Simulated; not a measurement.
# Mg3Pt9, PBE: a self-consistent calculation at fixed positions

Program: an electronic-structure code (development build), plane waves with its own PAW datasets. The cell is a slab in vacuum. It was generated, and needn't be a real material.

## Input

Lengths are in Å, energies in eV and positions fractional. Keys for the starting density, mixing and convergence are left out.

```yaml
crystal:
  lattice:
    - [3.742039, 0.0, 0.0]
    - [-0.203738, 4.030376, 0.0]
    - [0.0, 0.0, 27.00233308]
  atoms:
    - { symbol: Mg, position: [0.979961, 0.960241, 0.39108859] }
    - { symbol: Mg, position: [0.009003, 0.994983, 0.55084534] }
    - { symbol: Mg, position: [0.053987, 0.832146, 0.68521239] }
    - { symbol: Pt, position: [0.15774, 0.483611, 0.31478761] }
    - { symbol: Pt, position: [0.003365, 0.482442, 0.45936858] }
    - { symbol: Pt, position: [0.112942, 0.452471, 0.6062608] }
    - { symbol: Pt, position: [0.525394, 0.476389, 0.39729236] }
    - { symbol: Pt, position: [0.552747, 0.451387, 0.5534382] }
    - { symbol: Pt, position: [0.599823, 0.422728, 0.68338091] }
    - { symbol: Pt, position: [0.53429, 0.941158, 0.32005533] }
    - { symbol: Pt, position: [0.497045, 0.949543, 0.46642285] }
    - { symbol: Pt, position: [0.542152, 0.919563, 0.61131108] }
kpoints:
  mp_grid: { grid: [5, 5, 1], shift: [0.0, 0.5, 0.0] }
magnetization:
  spin_polarized: false
scf:
  occupations: { method: cold, width: 0.0322 }
  lower_state_search: "off"
hamiltonian:
  pseudopotentials: { kind: paw }
  xc: pbe
efield:
  axis: 3
  dipole_correction: true
  amplitude: 0.124
basis:
  ecutwfc: 420
```

## Result

- Free energy: -118475.0342 eV per cell, -9872.9195 eV per atom (its zero depends on the PAW datasets)
- Energy extrapolated to zero smearing: -118475.0344 eV per cell
- Valence electrons: 192
- k-points at the start of the run: 13
- Spin: not polarised

Electrons near each atom are the smooth valence density's integral over a sphere (radii in Å: Mg 1.40, Pt 1.40). The spheres may overlap, only waves up to 11 Å⁻¹ are summed, and the values aren't ionic charges.

| Atom | Electrons |
|---|---|
| Mg 1 | 9.46 |
| Mg 2 | 9.73 |
| Mg 3 | 9.34 |
| Pt 4 | 17.08 |
| Pt 5 | 17.18 |
| Pt 6 | 17.78 |
| Pt 7 | 17.25 |
| Pt 8 | 17.63 |
| Pt 9 | 17.01 |
| Pt 10 | 17.13 |
| Pt 11 | 17.04 |
| Pt 12 | 17.46 |

Long-wave Fourier components of the smooth valence density, as its integral over the cell times exp(-iG·r), in electrons:

| h k l | d, Å | Re | Im |
|---|---|---|---|
| 0 0 1 | 27.002 | -137 | -0.85 |
| 0 0 2 | 13.501 | 25.1 | -2.76 |
| 0 0 3 | 9.001 | 43.0 | 7.63 |
| 0 0 4 | 6.751 | -32.4 | -6.00 |
| 0 0 5 | 5.401 | -4.17 | -4.31 |
| 0 0 6 | 4.500 | 5.61 | 16.2 |
| 0 1 0 | 4.030 | -20.8 | 5.63 |
| 0 1 1 | 3.986 | 16.2 | -7.37 |
| 0 1 -1 | 3.986 | 11.1 | 2.04 |
| 0 1 2 | 3.862 | -3.12 | 0.46 |
| 0 1 -2 | 3.862 | 2.99 | -6.53 |
| 0 0 7 | 3.857 | 25.2 | -20.7 |
| 1 0 0 | 3.737 | -20.7 | -1.63 |
| 1 0 1 | 3.702 | 5.58 | 0.35 |

This state isn't known to be the ground state.
